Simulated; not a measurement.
# Fe2Sc2F4, r2SCAN +U: a self-consistent calculation at fixed positions

Program: an electronic-structure code (development build), plane waves with its own PAW datasets. The cell is a known structure type with other elements put in, at an estimated volume. It was generated, and needn't be a real material.

## Input

Lengths are in Å, energies in eV and positions fractional. Keys for the starting density, mixing and convergence are left out.

```yaml
crystal:
  lattice:
    - [3.29032128, 0.0, 0.0]
    - [-1.64516114, 2.84950736, 0.0]
    - [0.0, 0.0, 11.65389682]
  atoms:
    - { symbol: Fe, position: [0.3333, 0.6667, 0.25], spin: 4.0 }
    - { symbol: Fe, position: [0.6666, 0.3333, 0.75], spin: -4.0 }
    - { symbol: Sc, position: [0.0, 0.0, 0.5] }
    - { symbol: Sc, position: [0.0, 0.0, 0.0] }
    - { symbol: F, position: [0.3333, 0.6667, 0.08928] }
    - { symbol: F, position: [0.6666, 0.3333, 0.58928] }
    - { symbol: F, position: [0.3333, 0.6667, 0.41072] }
    - { symbol: F, position: [0.6667, 0.3334, 0.91072] }
kpoints:
  mp_grid: { grid: [6, 6, 2], shift: [0.0, 0.0, 0.0] }
magnetization:
  spin_polarized: true
scf:
  occupations: { method: fermi_dirac }
hamiltonian:
  pseudopotentials: { kind: paw }
  xc: r2scan
  hubbard:
    projectors: all-electron-ortho-atomic
    sites: [{ species: Fe, l: d, u_eff: 6.52 }]
basis:
  ecutwfc: 500
```

## Result

- Free energy: -16491.0050 eV per cell, -2061.3756 eV per atom (its zero depends on the PAW datasets)
- Energy extrapolated to zero smearing: -16490.9668 eV per cell
- Valence electrons: 82
- k-points at the start of the run: 40
- Spin: collinear
- Total spin moment of the cell: about 2.1 μB

Electrons near each atom are the smooth valence density's integral over a sphere (radii in Å: Fe 1.40, Sc 1.40, F 0.96). The spheres may overlap, only waves up to 11 Å⁻¹ are summed, and the values aren't ionic charges. The spin moments are the program's own, from other spheres that don't overlap.

| Atom | Electrons | Spin moment, μB |
|---|---|---|
| Fe 1 | 15.48 | 3.29 |
| Fe 2 | 15.48 | -3.30 |
| Sc 3 | 9.90 | 0.58 |
| Sc 4 | 9.90 | 0.58 |
| F 5 | 6.86 | 0.07 |
| F 6 | 6.86 | -0.01 |
| F 7 | 6.86 | 0.07 |
| F 8 | 6.86 | -0.01 |

Long-wave Fourier components of the smooth valence density, as its integral over the cell times exp(-iG·r), in electrons:

| h k l | d, Å | Re | Im |
|---|---|---|---|
| 0 0 2 | 5.827 | 0.67 | 0.00 |
| 0 0 4 | 2.913 | 22.0 | 0.00 |
| 0 1 0 | 2.849 | -9.11 | -0.01 |
| 1 -1 0 | 2.849 | -9.12 | -0.02 |
| 1 0 0 | 2.849 | -9.13 | 0.00 |
| 0 1 1 | 2.768 | 28.0 | 0.00 |
| 0 1 -1 | 2.768 | -28.0 | 0.00 |
| 1 -1 1 | 2.768 | 28.0 | 0.01 |
| 1 -1 -1 | 2.768 | -28.0 | -0.01 |
| 1 0 1 | 2.768 | -28.0 | 0.01 |
| 1 0 -1 | 2.768 | 28.0 | 0.00 |
| 0 1 2 | 2.560 | 16.9 | -0.01 |
| 0 1 -2 | 2.560 | 16.9 | -0.01 |
| 1 -1 2 | 2.560 | 16.9 | 0.00 |

This state isn't known to be the ground state.
